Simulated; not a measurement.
# Ag2Sn2Dy2, PBE: a self-consistent calculation at fixed positions

Program: an electronic-structure code (development build), plane waves with its own PAW datasets. The cell is strained, with displaced atoms. It was generated, and needn't be a real material.

## Input

Lengths are in Å, energies in eV and positions fractional. Keys for the starting density, mixing and convergence are left out.

```yaml
crystal:
  lattice:
    - [4.708683, 0.049328, -0.011958]
    - [-2.311623, 3.994737, -0.045955]
    - [-0.018752, -0.094043, 7.338055]
  atoms:
    - { symbol: Ag, position: [0.669781, 0.362758, 0.305979] }
    - { symbol: Ag, position: [0.362371, 0.698685, 0.813507] }
    - { symbol: Sn, position: [0.662025, 0.347502, 0.723273] }
    - { symbol: Sn, position: [0.331352, 0.675002, 0.218945] }
    - { symbol: Dy, position: [0.006413, 0.000821, 0.998528] }
    - { symbol: Dy, position: [0.973296, 0.965014, 0.493826] }
kpoints:
  mp_grid: { grid: [5, 5, 3], shift: [0.0, 0.5, 0.0] }
magnetization:
  spin_polarized: false
scf:
  occupations: { method: fermi_dirac }
  lower_state_search: "off"
hamiltonian:
  pseudopotentials: { kind: paw }
  xc: pbe
basis:
  ecutwfc: 420
```

## Result

- Free energy: -48436.1079 eV per cell, -8072.6847 eV per atom (its zero depends on the PAW datasets)
- Energy extrapolated to zero smearing: -48435.3078 eV per cell
- Valence electrons: 106
- k-points at the start of the run: 38
- Spin: not polarised

Electrons near each atom are the smooth valence density's integral over a sphere (radii in Å: Ag 1.40, Sn 1.40, Dy 1.40). The spheres may overlap, only waves up to 11 Å⁻¹ are summed, and the values aren't ionic charges.

| Atom | Electrons |
|---|---|
| Ag 1 | 18.23 |
| Ag 2 | 18.23 |
| Sn 3 | 12.41 |
| Sn 4 | 12.43 |
| Dy 5 | 17.92 |
| Dy 6 | 17.92 |

Long-wave Fourier components of the smooth valence density, as the integral over the cell of the density times exp(-iG·r), in electrons:

| h k l | d, Å | Re | Im |
|---|---|---|---|
| 0 0 1 | 7.336 | 1.13 | -0.78 |
| 1 0 0 | 4.100 | 2.66 | 3.46 |
| 1 -1 0 | 4.025 | 7.45 | -3.42 |
| 0 1 0 | 4.018 | 4.79 | 6.81 |
| 0 0 2 | 3.668 | -10.0 | 14.1 |
| 1 0 -1 | 3.605 | -6.78 | -11.6 |
| 0 1 -1 | 3.563 | 8.38 | 5.68 |
| 1 0 1 | 3.553 | 4.60 | -17.1 |
| 1 -1 1 | 3.542 | -8.91 | 11.4 |
| 1 -1 -1 | 3.516 | 5.91 | 13.4 |
| 0 1 1 | 3.486 | -4.64 | 11.4 |
| 1 0 -2 | 2.757 | 41.2 | 5.23 |
| 0 1 -2 | 2.744 | 40.9 | 4.86 |
| 1 -1 2 | 2.723 | 37.5 | -2.18 |

This state isn't known to be the ground state. Spin polarisation was switched off, and a magnetic state may lie much lower.
